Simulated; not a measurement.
# K2C2F4, r2SCAN: a self-consistent calculation at fixed positions

Program: an electronic-structure code (development build), plane waves with its own PAW datasets. The cell is a known structure type with other elements put in, at an estimated volume, with no exact symmetry. It was generated, and needn't be a real material.

## Input

Lengths are in Å, energies in eV and positions fractional. Keys for the starting density, mixing and convergence are left out.

```yaml
crystal:
  lattice:
    - [-2.85144199, 2.86847564, 3.51414948]
    - [2.62348481, -2.81750173, 3.28191107]
    - [3.00230201, 2.96836076, -3.47170828]
  atoms:
    - { symbol: K, position: [0.264474, 0.270887, 0.020439] }
    - { symbol: K, position: [0.747225, 0.755414, 0.00893] }
    - { symbol: C, position: [0.47947, 0.976511, 0.479542] }
    - { symbol: C, position: [0.991079, 0.487565, 0.48165] }
    - { symbol: F, position: [0.645218, 0.148767, 0.795159] }
    - { symbol: F, position: [0.156502, 0.366699, 0.511145] }
    - { symbol: F, position: [0.36508, 0.856911, 0.204595] }
    - { symbol: F, position: [0.854502, 0.639857, 0.483437] }
kpoints:
  mp_grid: { grid: [4, 4, 4], shift: [0.5, 0.5, 0.0] }
magnetization:
  spin_polarized: false
scf:
  occupations: { method: fermi_dirac }
  lower_state_search: "off"
hamiltonian:
  pseudopotentials: { kind: paw }
  xc: r2scan
basis:
  ecutwfc: 500
```

## Result

- Free energy: -6806.3410 eV per cell, -850.7926 eV per atom (its zero depends on the PAW datasets)
- Energy extrapolated to zero smearing: -6806.2254 eV per cell
- Valence electrons: 54
- k-points at the start of the run: 32
- Spin: not polarised

Electrons near each atom are the smooth valence density's integral over a sphere (radii in Å: K 1.40, C 1.06, F 0.96). The spheres may overlap, only waves up to 11 Å⁻¹ are summed, and the values aren't ionic charges.

| Atom | Electrons |
|---|---|
| K 1 | 7.89 |
| K 2 | 7.89 |
| C 3 | 5.85 |
| C 4 | 6.87 |
| F 5 | 6.92 |
| F 6 | 7.13 |
| F 7 | 7.13 |
| F 8 | 7.14 |

Long-wave Fourier components of the smooth valence density, as its integral over the cell times exp(-iG·r), in electrons:

| h k l | d, Å | Re | Im |
|---|---|---|---|
| 1 0 -1 | 4.475 | -1.21 | 0.52 |
| 1 0 0 | 4.460 | -1.47 | -0.06 |
| 0 1 -1 | 4.384 | -0.36 | -0.44 |
| 0 1 0 | 4.186 | -1.09 | 0.15 |
| 0 0 1 | 4.155 | -1.93 | -2.16 |
| 1 -1 0 | 3.939 | -2.67 | 0.86 |
| 1 1 -1 | 3.392 | 16.0 | -0.30 |
| 1 -1 1 | 2.915 | 8.05 | 0.13 |
| 1 -1 -1 | 2.805 | 8.44 | 0.66 |
| 1 1 -2 | 2.678 | -19.1 | -0.05 |
| 2 0 -1 | 2.649 | -20.0 | -0.26 |
| 1 1 0 | 2.580 | -19.2 | 0.37 |
| 0 2 -1 | 2.498 | -18.8 | 0.16 |
| 0 1 -2 | 2.478 | -13.5 | 0.74 |

This state isn't known to be the ground state.
